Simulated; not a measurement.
# Ba6N3, PBE: a self-consistent calculation at fixed positions

Program: an electronic-structure code (development build), plane waves with its own PAW datasets. The cell is a slab in vacuum. It was generated, and needn't be a real material.

## Input

Lengths are in Å, energies in eV and positions fractional. Keys for the starting density, mixing and convergence are left out.

```yaml
crystal:
  lattice:
    - [7.669705, 0.0, 0.0]
    - [1.010275, 3.866523, 0.0]
    - [0.0, 0.0, 20.609405]
  atoms:
    - { symbol: Ba, position: [0.789941, 0.6764, 0.021999] }
    - { symbol: Ba, position: [0.698402, 0.208729, 0.186705] }
    - { symbol: Ba, position: [0.607453, 0.747364, 0.35631] }
    - { symbol: Ba, position: [0.14216, 0.981107, 0.103747] }
    - { symbol: Ba, position: [0.051593, 0.539445, 0.265347] }
    - { symbol: Ba, position: [0.963263, 0.079313, 0.432919] }
    - { symbol: "N", position: [0.909846, 0.603199, 0.142905] }
    - { symbol: "N", position: [0.830719, 0.100469, 0.308753] }
    - { symbol: "N", position: [0.742212, 0.689675, 0.479536] }
kpoints:
  mp_grid: { grid: [3, 5, 1], shift: [0.0, 0.5, 0.0] }
magnetization:
  spin_polarized: false
scf:
  occupations: { method: fermi_dirac }
  lower_state_search: "off"
hamiltonian:
  pseudopotentials: { kind: paw }
  xc: pbe
basis:
  ecutwfc: 420
```

## Result

- Free energy: -36849.0733 eV per cell, -4094.3415 eV per atom (its zero depends on the PAW datasets)
- Energy extrapolated to zero smearing: -36848.9136 eV per cell
- Valence electrons: 75
- k-points at the start of the run: 8
- Spin: not polarised

Electrons near each atom are the smooth valence density's integral over a sphere (radii in Å: Ba 1.40, N 1.02). The spheres may overlap, only waves up to 11 Å⁻¹ are summed, and the values aren't ionic charges.

| Atom | Electrons |
|---|---|
| Ba 1 | 7.41 |
| Ba 2 | 7.45 |
| Ba 3 | 7.43 |
| Ba 4 | 7.41 |
| Ba 5 | 7.45 |
| Ba 6 | 7.42 |
| N 7 | 4.68 |
| N 8 | 4.66 |
| N 9 | 4.40 |

Long-wave Fourier components of the smooth valence density, as its integral over the cell times exp(-iG·r), in electrons:

| h k l | d, Å | Re | Im |
|---|---|---|---|
| 0 0 1 | 20.609 | 1.56 | -46.6 |
| 0 0 2 | 10.305 | -0.20 | -0.82 |
| 1 0 0 | 7.421 | 19.9 | 25.5 |
| 1 0 1 | 6.982 | 16.1 | -16.0 |
| 1 0 -1 | 6.982 | -10.1 | 8.25 |
| 0 0 3 | 6.870 | -0.61 | -12.5 |
| 1 0 2 | 6.022 | -4.37 | -0.62 |
| 1 0 -2 | 6.022 | 6.17 | 8.34 |
| 0 0 4 | 5.152 | -0.40 | 0.34 |
| 1 0 3 | 5.041 | -2.19 | -2.27 |
| 1 0 -3 | 5.041 | -5.88 | 5.54 |
| 1 0 4 | 4.232 | -1.29 | 5.86 |
| 1 0 -4 | 4.232 | 7.04 | 4.77 |
| 0 0 5 | 4.122 | -3.45 | -1.91 |

This state isn't known to be the ground state.
